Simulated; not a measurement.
# Sb2V2Sm, r2SCAN: a self-consistent calculation at fixed positions

Program: an electronic-structure code (development build), plane waves with its own PAW datasets. The cell is a known structure type with other elements put in, at an estimated volume. It was generated, and needn't be a real material.

## Input

Lengths are in Å, energies in eV and positions fractional. Keys for the starting density, mixing and convergence are left out.

```yaml
crystal:
  lattice:
    - [0.0, 4.28577895, 0.0]
    - [4.28577895, 0.0, 0.0]
    - [2.14288947, 2.14288947, -4.93251742]
  atoms:
    - { symbol: Sb, position: [0.375, 0.375, 0.25] }
    - { symbol: Sb, position: [0.625, 0.625, 0.75] }
    - { symbol: V, position: [0.75, 0.25, 0.5] }
    - { symbol: V, position: [0.25, 0.75, 0.5] }
    - { symbol: Sm, position: [0.0, 0.0, 0.0] }
kpoints:
  mp_grid: { grid: [5, 5, 4], shift: [0.0, 0.0, 0.0] }
magnetization:
  spin_polarized: false
scf:
  occupations: { method: fermi_dirac }
hamiltonian:
  pseudopotentials: { kind: paw }
  xc: r2scan
basis:
  ecutwfc: 500
```

## Result

- Free energy: -27084.7858 eV per cell, -5416.9572 eV per atom (its zero depends on the PAW datasets)
- Energy extrapolated to zero smearing: -27084.6693 eV per cell
- Valence electrons: 72
- k-points at the start of the run: 51 (the crystal's symmetry wasn't imposed)
- Spin: not polarised

Electrons near each atom are the smooth valence density's integral over a sphere (radii in Å: Sb 1.40, V 1.40, Sm 1.40). The spheres may overlap, only waves up to 11 Å⁻¹ are summed, and the values aren't ionic charges.

| Atom | Electrons |
|---|---|
| Sb 1 | 13.84 |
| Sb 2 | 13.84 |
| V 3 | 12.66 |
| V 4 | 12.66 |
| Sm 5 | 13.80 |

Long-wave Fourier components of the smooth valence density, as its integral over the cell times exp(-iG·r), in electrons:

| h k l | d, Å | Re | Im |
|---|---|---|---|
| 0 0 1 | 4.933 | -9.49 | 0.00 |
| 0 1 0 | 3.931 | -4.37 | 0.00 |
| 1 0 0 | 3.931 | -4.37 | 0.00 |
| 0 1 1 | 3.931 | -4.37 | 0.00 |
| 1 0 1 | 3.931 | -4.37 | 0.00 |
| 1 1 1 | 3.030 | 9.79 | 0.00 |
| 1 -1 0 | 3.030 | 9.79 | 0.00 |
| 0 1 -1 | 2.609 | 18.6 | 0.00 |
| 1 0 -1 | 2.609 | 18.6 | 0.00 |
| 0 1 2 | 2.609 | 18.6 | 0.00 |
| 1 0 2 | 2.609 | 18.6 | 0.00 |
| 1 1 0 | 2.582 | 22.2 | 0.00 |
| 1 -1 1 | 2.582 | 22.2 | 0.00 |
| 1 -1 -1 | 2.582 | 22.2 | 0.00 |

This state isn't known to be the ground state.
